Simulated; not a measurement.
# Sb2PrBe2, PBE: a self-consistent calculation at fixed positions

Program: an electronic-structure code (development build), plane waves with its own PAW datasets. The cell is a known structure type with other elements put in, then strained and with its atoms displaced. It was generated, and needn't be a real material.

## Input

Lengths are in Å, energies in eV and positions fractional. Keys for the starting density, mixing and convergence are left out.

```yaml
crystal:
  lattice:
    - [-0.043725, 4.186206, -0.169545]
    - [4.249612, -0.043725, 0.040384]
    - [2.05715, 2.263498, -4.999499]
  atoms:
    - { symbol: Sb, position: [0.362834, 0.348766, 0.258968] }
    - { symbol: Sb, position: [0.648262, 0.692094, 0.74733] }
    - { symbol: Pr, position: [0.027151, 0.035003, 0.96005] }
    - { symbol: Be, position: [0.703941, 0.289392, 0.550952] }
    - { symbol: Be, position: [0.270528, 0.731404, 0.485655] }
kpoints:
  mp_grid: { grid: [5, 5, 4], shift: [0.5, 0.5, 0.0] }
magnetization:
  spin_polarized: false
scf:
  occupations: { method: fermi_dirac }
  lower_state_search: "off"
hamiltonian:
  pseudopotentials: { kind: paw }
  xc: pbe
basis:
  ecutwfc: 420
```

## Result

- Free energy: -20087.5385 eV per cell, -4017.5077 eV per atom (its zero depends on the PAW datasets)
- Energy extrapolated to zero smearing: -20087.3452 eV per cell
- Valence electrons: 47
- k-points at the start of the run: 51
- Spin: not polarised

Electrons near each atom are the smooth valence density's integral over a sphere (radii in Å: Sb 1.40, Pr 1.40, Be 1.31). The spheres may overlap, only waves up to 11 Å⁻¹ are summed, and the values aren't ionic charges.

| Atom | Electrons |
|---|---|
| Sb 1 | 13.47 |
| Sb 2 | 13.59 |
| Pr 3 | 10.61 |
| Be 4 | 2.13 |
| Be 5 | 2.07 |

Long-wave Fourier components of the smooth valence density, as its integral over the cell times exp(-iG·r), in electrons:

| h k l | d, Å | Re | Im |
|---|---|---|---|
| 0 0 1 | 4.923 | 5.55 | 2.65 |
| 1 0 1 | 3.958 | -8.57 | 1.52 |
| 0 1 0 | 3.926 | -2.87 | -0.38 |
| 0 1 1 | 3.876 | -9.84 | 2.85 |
| 1 0 0 | 3.740 | -6.18 | -0.85 |
| 1 -1 0 | 3.008 | 22.0 | 1.72 |
| 1 1 1 | 2.949 | 20.3 | -3.64 |
| 1 0 2 | 2.685 | 15.6 | 0.71 |
| 1 -1 1 | 2.650 | 1.73 | 1.13 |
| 0 1 -1 | 2.619 | 18.0 | -3.60 |
| 1 1 2 | 2.580 | 9.87 | -0.66 |
| 0 1 2 | 2.575 | 11.9 | 0.00 |
| 1 -1 -1 | 2.491 | 6.54 | -0.43 |
| 1 0 -1 | 2.486 | 15.9 | -1.78 |

This state isn't known to be the ground state.
